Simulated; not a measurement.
# Rb8Pt12S16, a composed functional: a self-consistent calculation at fixed positions

Program: an electronic-structure code (development build), plane waves with its own PAW datasets. The cell is a slab in vacuum. It was generated, and needn't be a real material.

## Input

Lengths are in Å, energies in eV and positions fractional. Keys for the starting density, mixing and convergence are left out.

```yaml
crystal:
  lattice:
    - [6.40485, 0.0, 0.0]
    - [1.634253, -7.239879, 0.0]
    - [0.0, 0.0, 36.76283029]
  atoms:
    - { symbol: Rb, position: [0.940564, 0.624619, 0.23556894] }
    - { symbol: Rb, position: [0.479704, 0.337078, 0.38184232] }
    - { symbol: Rb, position: [0.038939, 0.05759, 0.52609977] }
    - { symbol: Rb, position: [0.586595, 0.754429, 0.66621883] }
    - { symbol: Rb, position: [0.776763, 0.177794, 0.29128071] }
    - { symbol: Rb, position: [0.329393, 0.88037, 0.42397278] }
    - { symbol: Rb, position: [0.893911, 0.607703, 0.57034537] }
    - { symbol: Rb, position: [0.441992, 0.315726, 0.70902668] }
    - { symbol: Pt, position: [0.650043, 0.762433, 0.33697381] }
    - { symbol: Pt, position: [0.164508, 0.464829, 0.47513874] }
    - { symbol: Pt, position: [0.758139, 0.187628, 0.61757217] }
    - { symbol: Pt, position: [0.311847, 0.898573, 0.76136528] }
    - { symbol: S, position: [0.285865, 0.202554, 0.2312118] }
    - { symbol: S, position: [0.818767, 0.92388, 0.3737973] }
    - { symbol: S, position: [0.427823, 0.617158, 0.52159869] }
    - { symbol: S, position: [0.950924, 0.335118, 0.65489009] }
    - { symbol: S, position: [0.312657, 0.019181, 0.32617691] }
    - { symbol: S, position: [0.874916, 0.72542, 0.46705305] }
    - { symbol: S, position: [0.427393, 0.421386, 0.60844559] }
    - { symbol: S, position: [0.97687, 0.157156, 0.75106931] }
    - { symbol: S, position: [0.421598, 0.587643, 0.29124412] }
    - { symbol: S, position: [0.011317, 0.332245, 0.43563737] }
    - { symbol: S, position: [0.533254, 0.032601, 0.57835624] }
    - { symbol: S, position: [0.0938, 0.737745, 0.71738967] }
    - { symbol: S, position: [0.954174, 0.536285, 0.33859127] }
    - { symbol: S, position: [0.52213, 0.182705, 0.48052377] }
    - { symbol: S, position: [0.040067, 0.937124, 0.62708422] }
    - { symbol: S, position: [0.645082, 0.644515, 0.76878821] }
    - { symbol: Pt, position: [0.097316, 0.762794, 0.33459031] }
    - { symbol: Pt, position: [0.708746, 0.477073, 0.47366359] }
    - { symbol: Pt, position: [0.208451, 0.193589, 0.61776653] }
    - { symbol: Pt, position: [0.816544, 0.900415, 0.75614614] }
    - { symbol: Pt, position: [0.378728, 0.877248, 0.26035132] }
    - { symbol: Pt, position: [0.907184, 0.621392, 0.40815759] }
    - { symbol: Pt, position: [0.462629, 0.37043, 0.5444489] }
    - { symbol: Pt, position: [0.04846, 0.045757, 0.69418897] }
kpoints:
  mp_grid: { grid: [3, 3, 1], shift: [0.0, 0.5, 0.0] }
magnetization:
  spin_polarized: false
scf:
  occupations: { method: fermi_dirac, width: 0.1243 }
  lower_state_search: "off"
hamiltonian:
  pseudopotentials: { kind: paw }
  xc: { exchange: { rpw86: 0.35, rpbe: 0.65 }, correlation: pbesol }
efield:
  axis: 3
  dipole_correction: true
  amplitude: -0.233
basis:
  ecutwfc: 420
```

## Result

- Free energy: -191838.8747 eV per cell, -5328.8576 eV per atom (its zero depends on the PAW datasets)
- Energy extrapolated to zero smearing: -191838.4868 eV per cell
- Valence electrons: 384
- k-points at the start of the run: 5
- Spin: not polarised

Electrons near each atom are the smooth valence density's integral over a sphere (radii in Å: Rb 1.40, Pt 1.40, S 1.32). The spheres may overlap, only waves up to 11 Å⁻¹ are summed, and the values aren't ionic charges.

| Atom | Electrons |
|---|---|
| Rb 1 | 7.43 |
| Rb 2 | 7.45 |
| Rb 3 | 7.44 |
| Rb 4 | 7.44 |
| Rb 5 | 7.45 |
| Rb 6 | 7.45 |
| Rb 7 | 7.45 |
| Rb 8 | 7.44 |
| Pt 9 | 17.09 |
| Pt 10 | 17.11 |
| Pt 11 | 17.14 |
| Pt 12 | 16.67 |
| S 13 | 5.04 |
| S 14 | 5.51 |
| S 15 | 5.82 |
| S 16 | 5.60 |
| S 17 | 5.18 |
| S 18 | 5.52 |
| S 19 | 5.38 |
| S 20 | 5.44 |
| S 21 | 5.21 |
| S 22 | 5.73 |
| S 23 | 5.25 |
| S 24 | 5.30 |
| S 25 | 5.75 |
| S 26 | 5.13 |
| S 27 | 5.43 |
| S 28 | 5.14 |
| Pt 29 | 17.16 |
| Pt 30 | 16.93 |
| Pt 31 | 17.09 |
| Pt 32 | 16.87 |
| Pt 33 | 16.73 |
| Pt 34 | 17.06 |
| Pt 35 | 17.26 |
| Pt 36 | 17.02 |

Long-wave Fourier components of the smooth valence density, as its integral over the cell times exp(-iG·r), in electrons:

| h k l | d, Å | Re | Im |
|---|---|---|---|
| 0 0 1 | 36.763 | -209 | 15.3 |
| 0 0 2 | 18.381 | -43.5 | 7.06 |
| 0 0 3 | 12.254 | 54.5 | -17.3 |
| 0 0 4 | 9.191 | 36.8 | -10.7 |
| 0 0 5 | 7.353 | -14.5 | 13.6 |
| 0 1 0 | 7.240 | 9.91 | 20.4 |
| 0 1 1 | 7.103 | 79.3 | 55.9 |
| 0 1 -1 | 7.103 | -12.7 | -26.6 |
| 0 1 2 | 6.736 | -156 | -76.1 |
| 0 1 -2 | 6.736 | -8.76 | -26.0 |
| 1 0 0 | 6.248 | 15.9 | -2.07 |
| 0 1 3 | 6.233 | 95.6 | 20.6 |
| 0 1 -3 | 6.233 | 4.29 | 18.0 |
| 1 0 1 | 6.159 | -10.2 | 5.17 |

This state isn't known to be the ground state.
